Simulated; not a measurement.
# Mo2Br6, r2SCAN with spin-orbit coupling: a self-consistent calculation at fixed positions

Program: an electronic-structure code (development build), plane waves with its own PAW datasets. The cell is a known structure type with other elements put in, then strained and with its atoms displaced. It was generated, and needn't be a real material.

## Input

Lengths are in Å, energies in eV and positions fractional. Keys for the starting density, mixing and convergence are left out.

```yaml
crystal:
  lattice:
    - [3.201856, 5.088321, -0.062278]
    - [2.994683, -4.958808, -0.023598]
    - [4.286364, 0.111593, -6.244517]
  atoms:
    - { symbol: Mo, position: [0.135516, 0.864091, 0.99649], spin: 2, spin_axis: [0.56586, 0.01473, -0.82437] }
    - { symbol: Mo, position: [0.878619, 0.159366, 0.999553], spin: -2, spin_axis: [0.56586, 0.01473, -0.82437] }
    - { symbol: Br, position: [0.669997, 0.337233, 0.774563] }
    - { symbol: Br, position: [0.645861, 0.328389, 0.228156] }
    - { symbol: Br, position: [0.315672, 0.669948, 0.225832] }
    - { symbol: Br, position: [0.347337, 0.673281, 0.771314] }
    - { symbol: Br, position: [0.027309, 0.031467, 0.706717] }
    - { symbol: Br, position: [0.992489, 0.007446, 0.266359] }
kpoints:
  mp_grid: { grid: [4, 4, 3], shift: [0.0, 0.5, 0.5] }
magnetization:
  noncollinear: true
  spin_orbit: true
scf:
  occupations: { method: fermi_dirac }
hamiltonian:
  pseudopotentials: { kind: paw_fr }
  xc: r2scan
basis:
  ecutwfc: 500
```

## Result

- Free energy: -26665.6143 eV per cell, -3333.2018 eV per atom (its zero depends on the PAW datasets)
- Energy extrapolated to zero smearing: -26665.6142 eV per cell
- Valence electrons: 70
- k-points at the start of the run: 48
- Spin: spinor wavefunctions
- Total spin moment of the cell: about (0.0, 0.0, 0.0) μB

Electrons near each atom are the smooth valence density's integral over a sphere (radii in Å: Mo 1.40, Br 1.40). The spheres may overlap, only waves up to 11 Å⁻¹ are summed, and the values aren't ionic charges. The spin moments are the program's own, under a smooth weight round each atom that overlaps its neighbours', so an atom can show some of a neighbour's spin and they needn't add up to the total.

| Atom | Electrons | Spin moment (x, y, z), μB |
|---|---|---|
| Mo 1 | 12.61 | 0.80, 0.02, -1.16 |
| Mo 2 | 12.64 | -0.79, -0.02, 1.15 |
| Br 3 | 6.19 | 0.02, 0.00, -0.02 |
| Br 4 | 6.20 | 0.01, 0.00, -0.01 |
| Br 5 | 6.18 | -0.01, 0.00, 0.01 |
| Br 6 | 6.23 | -0.02, 0.00, 0.03 |
| Br 7 | 6.20 | 0.01, 0.00, -0.01 |
| Br 8 | 6.30 | -0.01, 0.00, 0.02 |

Long-wave Fourier components of the smooth valence density, as its integral over the cell times exp(-iG·r), in electrons:

| h k l | d, Å | Re | Im |
|---|---|---|---|
| 0 0 1 | 6.184 | 24.9 | 0.13 |
| 1 0 1 | 5.209 | 12.3 | -0.77 |
| 0 1 1 | 5.021 | 10.2 | -0.89 |
| 1 -1 0 | 5.020 | -3.46 | 0.00 |
| 1 0 0 | 4.573 | 14.0 | -1.54 |
| 0 1 0 | 4.464 | 12.4 | -1.92 |
| 1 -1 1 | 3.911 | -5.71 | -0.08 |
| 1 -1 -1 | 3.885 | -5.47 | -0.38 |
| 1 0 2 | 3.576 | 12.3 | -0.85 |
| 0 1 2 | 3.504 | 10.2 | -0.99 |
| 0 0 2 | 3.092 | -1.20 | -0.58 |
| 1 1 1 | 3.033 | 18.2 | -1.61 |
| 1 0 -1 | 3.001 | 8.54 | -0.26 |
| 0 1 -1 | 2.975 | 7.16 | -0.44 |

This state isn't known to be the ground state.
